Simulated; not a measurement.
# Li3PrCr2, PBE +U: a self-consistent calculation at fixed positions

Program: an electronic-structure code (development build), plane waves with its own PAW datasets. The cell is a known structure type with other elements put in, at an estimated volume. It was generated, and needn't be a real material.

## Input

Lengths are in Å, energies in eV and positions fractional. Keys for the starting density, mixing and convergence are left out.

```yaml
crystal:
  lattice:
    - [2.0870549, 3.61488219, 0.0]
    - [-2.0870549, 3.61488219, 0.0]
    - [0.0, 0.0, 6.64949261]
  atoms:
    - { symbol: Li, position: [0.3333, 0.3334, 0.644] }
    - { symbol: Li, position: [0.6667, 0.6666, 0.356] }
    - { symbol: Li, position: [0.0, 0.0, 0.5] }
    - { symbol: Pr, position: [0.0, 0.0, 0.0] }
    - { symbol: Cr, position: [0.3333, 0.3334, 0.25219] }
    - { symbol: Cr, position: [0.6667, 0.6666, 0.74781] }
kpoints:
  mp_grid: { grid: [5, 5, 3], shift: [0.0, 0.0, 0.0] }
magnetization:
  spin_polarized: true
scf:
  occupations: { method: fermi_dirac }
hamiltonian:
  pseudopotentials: { kind: paw }
  xc: pbe
  hubbard: { projectors: atomic, sites: [{ species: Pr, l: f, u_eff: 2.47 }] }
basis:
  ecutwfc: 420
```

## Result

- Free energy: -14299.4478 eV per cell, -2383.2413 eV per atom (its zero depends on the PAW datasets)
- Energy extrapolated to zero smearing: -14299.3795 eV per cell
- Valence electrons: 50
- k-points at the start of the run: 24
- Spin: collinear
- Total spin moment of the cell: about 5.6 μB

Electrons near each atom are the smooth valence density's integral over a sphere (radii in Å: Li 1.40, Pr 1.40, Cr 1.40). The spheres may overlap, only waves up to 11 Å⁻¹ are summed, and the values aren't ionic charges. The spin moments are the program's own, from other spheres that don't overlap.

| Atom | Electrons | Spin moment, μB |
|---|---|---|
| Li 1 | 3.09 | 0.03 |
| Li 2 | 3.09 | 0.03 |
| Li 3 | 2.94 | -0.04 |
| Pr 4 | 10.55 | -1.90 |
| Cr 5 | 13.14 | 3.35 |
| Cr 6 | 13.14 | 3.35 |

Eigenvalues of the Hubbard occupation matrices (spin up; spin down):

- Pr 4 4f: 0.01 0.01 0.01 0.02 0.03 0.03 0.03; 0.01 0.01 0.01 0.01 0.02 0.98 0.98

Long-wave Fourier components of the smooth valence density, as its integral over the cell times exp(-iG·r), in electrons:

| h k l | d, Å | Re | Im |
|---|---|---|---|
| 0 0 1 | 6.649 | 4.42 | 0.00 |
| 0 1 0 | 3.615 | -3.42 | 0.00 |
| 1 0 0 | 3.615 | -3.41 | 0.00 |
| 1 1 0 | 3.615 | -3.41 | 0.00 |
| 0 0 2 | 3.325 | -12.5 | 0.00 |
| 0 1 1 | 3.176 | -8.78 | 0.00 |
| 0 1 -1 | 3.176 | 19.5 | 0.00 |
| 1 0 1 | 3.176 | -8.80 | 0.00 |
| 1 0 -1 | 3.176 | 19.5 | 0.00 |
| 1 1 1 | 3.176 | 19.5 | 0.00 |
| 1 1 -1 | 3.176 | -8.80 | 0.00 |
| 0 1 2 | 2.447 | 11.7 | 0.00 |
| 0 1 -2 | 2.447 | 16.4 | 0.00 |
| 1 0 2 | 2.447 | 11.7 | 0.00 |

This state isn't known to be the ground state. An open f shell has many self-consistent states, and a run often ends in a higher one.
